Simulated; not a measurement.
# In2Sm2Ag4, PBE: a self-consistent calculation at fixed positions

Program: an electronic-structure code (development build), plane waves with its own PAW datasets. The cell is strained, with displaced atoms. It was generated, and needn't be a real material.

## Input

Lengths are in Å, energies in eV and positions fractional. Keys for the starting density, mixing and convergence are left out.

```yaml
crystal:
  lattice:
    - [-3.52229, 0.013599, 3.531613]
    - [3.499007, -0.034143, 3.50833]
    - [-0.047743, 6.992745, -0.020544]
  atoms:
    - { symbol: In, position: [0.001205, 0.990552, 0.985517] }
    - { symbol: In, position: [0.524756, 0.524592, 0.494013] }
    - { symbol: Sm, position: [0.997807, 0.990826, 0.495243] }
    - { symbol: Sm, position: [0.490648, 0.490383, 0.016633] }
    - { symbol: Ag, position: [0.986614, 0.489942, 0.250487] }
    - { symbol: Ag, position: [0.4598, 0.012514, 0.766327] }
    - { symbol: Ag, position: [0.003247, 0.487008, 0.742818] }
    - { symbol: Ag, position: [0.51517, 0.026449, 0.259422] }
kpoints:
  mp_grid: { grid: [4, 4, 3], shift: [0.5, 0.5, 0.0] }
magnetization:
  spin_polarized: false
scf:
  occupations: { method: fermi_dirac }
  lower_state_search: "off"
hamiltonian:
  pseudopotentials: { kind: paw }
  xc: pbe
basis:
  ecutwfc: 420
```

## Result

- Free energy: -58040.2951 eV per cell, -7255.0369 eV per atom (its zero depends on the PAW datasets)
- Energy extrapolated to zero smearing: -58039.4715 eV per cell
- Valence electrons: 134
- k-points at the start of the run: 24
- Spin: not polarised

Electrons near each atom are the smooth valence density's integral over a sphere (radii in Å: In 1.40, Sm 1.40, Ag 1.40). The spheres may overlap, only waves up to 11 Å⁻¹ are summed, and the values aren't ionic charges.

| Atom | Electrons |
|---|---|
| In 1 | 11.48 |
| In 2 | 11.49 |
| Sm 3 | 13.75 |
| Sm 4 | 13.75 |
| Ag 5 | 18.15 |
| Ag 6 | 18.13 |
| Ag 7 | 18.11 |
| Ag 8 | 18.15 |

Long-wave Fourier components of the smooth valence density, as its integral over the cell times exp(-iG·r), in electrons:

| h k l | d, Å | Re | Im |
|---|---|---|---|
| 0 0 1 | 6.992 | -0.20 | -1.34 |
| 1 0 0 | 4.988 | 0.68 | -0.50 |
| 0 1 0 | 4.955 | -0.08 | -4.11 |
| 1 0 1 | 4.071 | 2.13 | -0.26 |
| 0 1 -1 | 4.069 | -0.81 | -4.29 |
| 1 0 -1 | 4.050 | -11.3 | -5.31 |
| 0 1 1 | 4.016 | -2.92 | 0.05 |
| 1 1 0 | 3.520 | -18.6 | -1.99 |
| 1 -1 0 | 3.510 | -18.1 | -5.45 |
| 0 0 2 | 3.496 | -18.9 | 4.04 |
| 1 -1 1 | 3.155 | 1.79 | -0.59 |
| 1 1 -1 | 3.151 | -4.21 | 3.95 |
| 1 1 1 | 3.136 | 4.82 | 1.75 |
| 1 -1 -1 | 3.120 | -1.68 | -0.58 |

This state isn't known to be the ground state.
